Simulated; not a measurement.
# BSnGaCa, a composed functional: a self-consistent calculation at fixed positions

Program: an electronic-structure code (development build), plane waves with its own PAW datasets. The cell is a known structure type with other elements put in, at an estimated volume. It was generated, and needn't be a real material.

## Input

Lengths are in Å, energies in eV and positions fractional. Keys for the starting density, mixing and convergence are left out.

```yaml
crystal:
  lattice:
    - [2.177199, 3.771015, 0.0]
    - [-2.177199, 3.771015, 0.0]
    - [0.0, 0.0, 4.933005]
  atoms:
    - { symbol: B, position: [0.6667, 0.6666, 0.964] }
    - { symbol: Sn, position: [0.3333, 0.3334, 0.4465] }
    - { symbol: Ga, position: [0.6667, 0.6666, 0.6164] }
    - { symbol: Ca, position: [0.0, 0.0, 0.0] }
kpoints:
  mp_grid: { grid: [3, 3, 2], shift: [0, 0, 0] }
magnetization:
  spin_polarized: false
scf:
  occupations: { method: fermi_dirac, width: 0.0903 }
hamiltonian:
  pseudopotentials: { kind: paw }
  xc:
    exchange: pbe
    correlation: pbe
    exx: { coeff: 0.374, omega: 0.253 }
basis:
  ecutwfc: 420
```

## Result

The hybrid ran on the mesh above. Its free energy and density were then corrected to a 5×5×4 mesh, by adding the change that a PBE run showed between the two meshes.

- Free energy: -11784.8437 eV per cell, -2946.2109 eV per atom (its zero depends on the PAW datasets)
- Valence electrons: 40
- k-points at the start of the run: 8
- Spin: not polarised

Electrons near each atom are the smooth valence density's integral over a sphere (radii in Å: B 1.15, Sn 1.40, Ga 1.40, Ca 1.40). The spheres may overlap, only waves up to 11 Å⁻¹ are summed, and the values aren't ionic charges.

| Atom | Electrons |
|---|---|
| B 1 | 2.88 |
| Sn 2 | 12.31 |
| Ga 3 | 12.68 |
| Ca 4 | 8.56 |

Long-wave Fourier components of the smooth valence density, as its integral over the cell times exp(-iG·r), in electrons:

| h k l | d, Å | Re | Im |
|---|---|---|---|
| 0 0 1 | 4.933 | -8.72 | 4.27 |
| 0 1 0 | 3.771 | -4.33 | 2.09 |
| 1 0 0 | 3.771 | -4.31 | 2.10 |
| 1 1 0 | 3.771 | -4.31 | -2.10 |
| 0 1 1 | 2.996 | 4.25 | 0.13 |
| 0 1 -1 | 2.996 | 20.0 | 3.82 |
| 1 0 1 | 2.996 | 4.24 | 0.13 |
| 1 0 -1 | 2.996 | 20.0 | 3.82 |
| 1 1 1 | 2.996 | 20.0 | -3.82 |
| 1 1 -1 | 2.996 | 4.24 | -0.13 |
| 0 0 2 | 2.466 | 11.6 | -3.28 |
| 1 2 0 | 2.177 | 17.7 | 0.00 |
| 1 -1 0 | 2.177 | 17.7 | 0.00 |
| 2 1 0 | 2.177 | 17.7 | 0.00 |

This state isn't known to be the ground state.
